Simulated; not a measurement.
# Np2Sb2, PBE +U: a self-consistent calculation at fixed positions

Program: an electronic-structure code (development build), plane waves with its own PAW datasets. The cell is a known structure type with other elements put in, at an estimated volume. It was generated, and needn't be a real material.

## Input

Lengths are in Å, energies in eV and positions fractional. Keys for the starting density, mixing and convergence are left out.

```yaml
crystal:
  lattice:
    - [3.19634322, 3.19634322, 0.0]
    - [-3.19634322, 3.19634322, 0.0]
    - [0.0, 0.0, 6.39268644]
  atoms:
    - { symbol: Np, position: [0.0, 0.0, 0.0], spin: 4.0 }
    - { symbol: Np, position: [0.5, 0.5, 0.5], spin: 4.0 }
    - { symbol: Sb, position: [0.0, 0.0, 0.5] }
    - { symbol: Sb, position: [0.5, 0.5, 0.0] }
kpoints:
  mp_grid: { grid: [4, 4, 3], shift: [0.5, 0.5, 0.0] }
magnetization:
  spin_polarized: true
scf:
  occupations: { method: fermi_dirac }
hamiltonian:
  pseudopotentials: { kind: paw }
  xc: pbe
  hubbard:
    projectors: all-electron-ortho-atomic
    sites: [{ species: Np, l: f, u_eff: 5.09 }]
basis:
  ecutwfc: 420
```

## Result

- Free energy: -42098.2229 eV per cell, -10524.5557 eV per atom (its zero depends on the PAW datasets)
- Energy extrapolated to zero smearing: -42098.2103 eV per cell
- Valence electrons: 60
- k-points at the start of the run: 24 (the crystal's symmetry wasn't imposed)
- Spin: collinear
- Total spin moment of the cell: about 7.9 μB

Electrons near each atom are the smooth valence density's integral over a sphere (radii in Å: Np 1.40, Sb 1.40). The spheres may overlap, only waves up to 11 Å⁻¹ are summed, and the values aren't ionic charges. The spin moments are the program's own, from other spheres that don't overlap.

| Atom | Electrons | Spin moment, μB |
|---|---|---|
| Np 1 | 11.99 | 3.85 |
| Np 2 | 11.99 | 3.85 |
| Sb 3 | 13.29 | -0.11 |
| Sb 4 | 13.29 | -0.11 |

Long-wave Fourier components of the smooth valence density, as the integral over the cell of the density times exp(-iG·r), in electrons:

| h k l | d, Å | Re | Im |
|---|---|---|---|
| 1 0 1 | 3.691 | -4.12 | 0.00 |
| 1 0 -1 | 3.691 | -4.12 | 0.00 |
| 0 1 1 | 3.691 | -4.12 | 0.00 |
| 0 1 -1 | 3.691 | -4.13 | 0.00 |
| 1 -1 0 | 3.196 | 32.9 | 0.00 |
| 0 0 2 | 3.196 | 33.0 | 0.00 |
| 1 1 0 | 3.196 | 32.9 | 0.00 |
| 1 -1 2 | 2.260 | 21.5 | 0.00 |
| 1 -1 -2 | 2.260 | 21.5 | 0.00 |
| 2 0 0 | 2.260 | 21.5 | 0.00 |
| 0 2 0 | 2.260 | 21.5 | 0.00 |
| 1 1 2 | 2.260 | 21.5 | 0.00 |
| 1 1 -2 | 2.260 | 21.5 | 0.00 |
| 1 -2 0 | 2.022 | 0.03 | 0.00 |

This state isn't known to be the ground state. An open f shell has many self-consistent states, and a run often ends in a higher one.
